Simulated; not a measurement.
# Se2Rh2, PBE: a self-consistent calculation at fixed positions

Program: an electronic-structure code (development build), plane waves with its own PAW datasets. The cell is strained, with displaced atoms. It was generated, and needn't be a real material.

## Input

Lengths are in Å, energies in eV and positions fractional. Keys for the starting density, mixing and convergence are left out.

```yaml
crystal:
  lattice:
    - [1.763468, 3.058705, -0.026401]
    - [-1.781055, 3.068859, -0.075522]
    - [0.074422, -0.089155, 5.497345]
  atoms:
    - { symbol: Se, position: [0.372017, 0.334548, 0.233369] }
    - { symbol: Se, position: [0.607227, 0.71009, 0.737169] }
    - { symbol: Rh, position: [0.972528, 0.058671, 0.947123] }
    - { symbol: Rh, position: [0.008764, 0.944047, 0.504843] }
kpoints:
  mp_grid: { grid: [6, 6, 4], shift: [0.5, 0.5, 0.0] }
magnetization:
  spin_polarized: false
scf:
  occupations: { method: fermi_dirac }
  lower_state_search: "off"
hamiltonian:
  pseudopotentials: { kind: paw }
  xc: pbe
basis:
  ecutwfc: 420
```

## Result

- Free energy: -23742.9979 eV per cell, -5935.7495 eV per atom (its zero depends on the PAW datasets)
- Energy extrapolated to zero smearing: -23742.9571 eV per cell
- Valence electrons: 66
- k-points at the start of the run: 72
- Spin: not polarised

Electrons near each atom are the smooth valence density's integral over a sphere (radii in Å: Se 1.40, Rh 1.40). The spheres may overlap, only waves up to 11 Å⁻¹ are summed, and the values aren't ionic charges.

| Atom | Electrons |
|---|---|
| Se 1 | 15.40 |
| Se 2 | 15.91 |
| Rh 3 | 16.87 |
| Rh 4 | 16.85 |

Long-wave Fourier components of the smooth valence density, as its integral over the cell times exp(-iG·r), in electrons:

| h k l | d, Å | Re | Im |
|---|---|---|---|
| 0 0 1 | 5.494 | -0.47 | 5.23 |
| 0 1 0 | 3.074 | 12.1 | 0.99 |
| 1 1 0 | 3.062 | 13.6 | 1.65 |
| 1 0 0 | 3.061 | 5.45 | 0.18 |
| 0 0 2 | 2.747 | -2.32 | 1.78 |
| 0 1 -1 | 2.730 | 16.6 | -14.5 |
| 1 1 -1 | 2.713 | -19.7 | -4.99 |
| 1 0 1 | 2.682 | -14.7 | 3.44 |
| 1 0 -1 | 2.666 | 13.1 | -1.69 |
| 1 1 1 | 2.639 | 18.8 | -0.86 |
| 0 1 1 | 2.638 | -17.9 | -2.48 |
| 0 1 -2 | 2.090 | 16.4 | -5.36 |
| 1 1 -2 | 2.079 | 16.2 | -4.21 |
| 1 0 2 | 2.051 | 22.7 | 7.22 |

This state isn't known to be the ground state.
